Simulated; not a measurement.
# SiO, PBE: a self-consistent calculation at fixed positions

Program: an electronic-structure code (development build), plane waves with its own PAW datasets. The system is an isolated atom, molecule or cluster in a periodic box.

## Input

Lengths are in Å, energies in eV and positions fractional. Keys for the starting density, mixing and convergence are left out.

```yaml
crystal:
  lattice:
    - [8.750812, 0.0, 0.0]
    - [0.0, 9.213724, 0.0]
    - [0.0, 0.0, 9.638143]
  atoms:
    - { symbol: Si, position: [0.503561991, 0.458334694, 0.42988871], spin: 1.0 }
    - { symbol: O, position: [0.496438009, 0.541665306, 0.57011129], spin: 1.0 }
kpoints:
  mp_grid: { grid: [1, 1, 1], shift: [0.0, 0.0, 0.0] }
magnetization:
  spin_polarized: true
scf:
  occupations: { method: fermi_dirac }
hamiltonian:
  pseudopotentials: { kind: paw }
  xc: pbe
basis:
  ecutwfc: 420
```

## Result

- Free energy: -1201.6318 eV per cell, -600.8159 eV per atom (its zero depends on the PAW datasets)
- Energy extrapolated to zero smearing: -1201.6318 eV per cell
- Valence electrons: 10
- k-points at the start of the run: 1
- Spin: collinear, with every site's spin moment under 0.01 μB

Electrons near each atom are the smooth valence density's integral over a sphere (radii in Å: Si 1.40, O 0.95). The spheres may overlap, only waves up to 11 Å⁻¹ are summed, and the values aren't ionic charges.

| Atom | Electrons |
|---|---|
| Si 1 | 4.07 |
| O 2 | 5.65 |

Long-wave Fourier components of the smooth valence density, as its integral over the cell times exp(-iG·r), in electrons:

| h k l | d, Å | Re | Im |
|---|---|---|---|
| 0 0 1 | 9.638 | -8.40 | 1.30 |
| 0 1 0 | 9.214 | -8.96 | 0.78 |
| 1 0 0 | 8.751 | -9.23 | -0.07 |
| 0 1 1 | 6.660 | 6.54 | -2.10 |
| 0 1 -1 | 6.660 | 8.58 | 0.55 |
| 1 0 1 | 6.479 | 7.86 | -1.28 |
| 1 0 -1 | 6.479 | 7.69 | 1.42 |
| 1 1 0 | 6.345 | 8.35 | -0.74 |
| 1 -1 0 | 6.345 | 8.24 | 0.88 |
| 1 1 1 | 5.300 | -6.20 | 2.08 |
| 1 1 -1 | 5.300 | -7.93 | -0.64 |
| 1 -1 1 | 5.300 | -8.00 | 0.50 |
| 1 -1 -1 | 5.300 | -5.95 | -2.21 |
| 0 0 2 | 4.819 | 4.81 | -2.64 |

This state isn't known to be the ground state.
